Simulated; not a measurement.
# Hg2Bi4S7, r2SCAN: a self-consistent calculation at fixed positions

Program: an electronic-structure code (development build), plane waves with its own PAW datasets. The cell is a crystal's, with a point defect. It was generated, and needn't be a real material.

## Input

Lengths are in Å, energies in eV and positions fractional. Keys for the starting density, mixing and convergence are left out.

```yaml
crystal:
  lattice:
    - [-0.091906, 4.12504, 0.064425]
    - [7.171949, -2.222903, 0.077837]
    - [-0.698953, 1.87739, -12.958948]
  atoms:
    - { symbol: Hg, position: [0.980098, 0.993517, 0.011872] }
    - { symbol: Hg, position: [0.998565, 0.498568, 0.499862] }
    - { symbol: Bi, position: [0.323629, 0.06832, 0.627597] }
    - { symbol: Bi, position: [0.709762, 0.923624, 0.344101] }
    - { symbol: Bi, position: [0.398271, 0.569223, 0.886263] }
    - { symbol: Bi, position: [0.666613, 0.416068, 0.132163] }
    - { symbol: S, position: [0.734239, 0.319012, 0.944764] }
    - { symbol: S, position: [0.32588, 0.69057, 0.066322] }
    - { symbol: S, position: [0.037945, 0.818219, 0.813712] }
    - { symbol: S, position: [0.984982, 0.156946, 0.197891] }
    - { symbol: S, position: [0.387947, 0.154411, 0.448692] }
    - { symbol: S, position: [0.836839, 0.341634, 0.646303] }
    - { symbol: S, position: [0.192442, 0.664042, 0.316325] }
kpoints:
  mp_grid: { grid: [5, 3, 2], shift: [0.0, 0.0, 0.5] }
magnetization:
  spin_polarized: false
scf:
  occupations: { method: fermi_dirac }
  lower_state_search: "off"
hamiltonian:
  pseudopotentials: { kind: paw }
  xc: r2scan
basis:
  ecutwfc: 500
```

## Result

- Free energy: -83641.0902 eV per cell, -6433.9300 eV per atom (its zero depends on the PAW datasets)
- Energy extrapolated to zero smearing: -83640.9973 eV per cell
- Valence electrons: 142
- k-points at the start of the run: 15
- Spin: not polarised

Electrons near each atom are the smooth valence density's integral over a sphere (radii in Å: Hg 1.40, Bi 1.40, S 1.32). The spheres may overlap, only waves up to 11 Å⁻¹ are summed, and the values aren't ionic charges.

| Atom | Electrons |
|---|---|
| Hg 1 | 18.43 |
| Hg 2 | 18.56 |
| Bi 3 | 12.80 |
| Bi 4 | 12.75 |
| Bi 5 | 12.67 |
| Bi 6 | 12.63 |
| S 7 | 5.30 |
| S 8 | 5.30 |
| S 9 | 5.12 |
| S 10 | 5.24 |
| S 11 | 5.34 |
| S 12 | 5.41 |
| S 13 | 5.28 |

Long-wave Fourier components of the smooth valence density, as its integral over the cell times exp(-iG·r), in electrons:

| h k l | d, Å | Re | Im |
|---|---|---|---|
| 0 0 1 | 12.975 | 5.97 | -7.23 |
| 0 1 0 | 7.106 | -1.22 | -3.55 |
| 0 0 2 | 6.487 | 29.9 | -1.60 |
| 0 1 -1 | 6.415 | 1.62 | 9.41 |
| 0 1 1 | 6.064 | 5.17 | 3.04 |
| 0 1 -2 | 4.958 | 17.2 | -3.05 |
| 0 1 2 | 4.639 | -28.9 | -6.60 |
| 0 0 3 | 4.325 | 5.26 | 3.77 |
| 1 -1 0 | 3.968 | -3.73 | -2.89 |
| 1 -1 1 | 3.954 | 41.3 | 5.53 |
| 1 0 0 | 3.893 | 15.6 | 2.45 |
| 1 0 1 | 3.838 | 13.1 | 3.66 |
| 0 1 -3 | 3.809 | 42.1 | 8.37 |
| 1 -1 -1 | 3.653 | 20.6 | 6.88 |

This state isn't known to be the ground state.
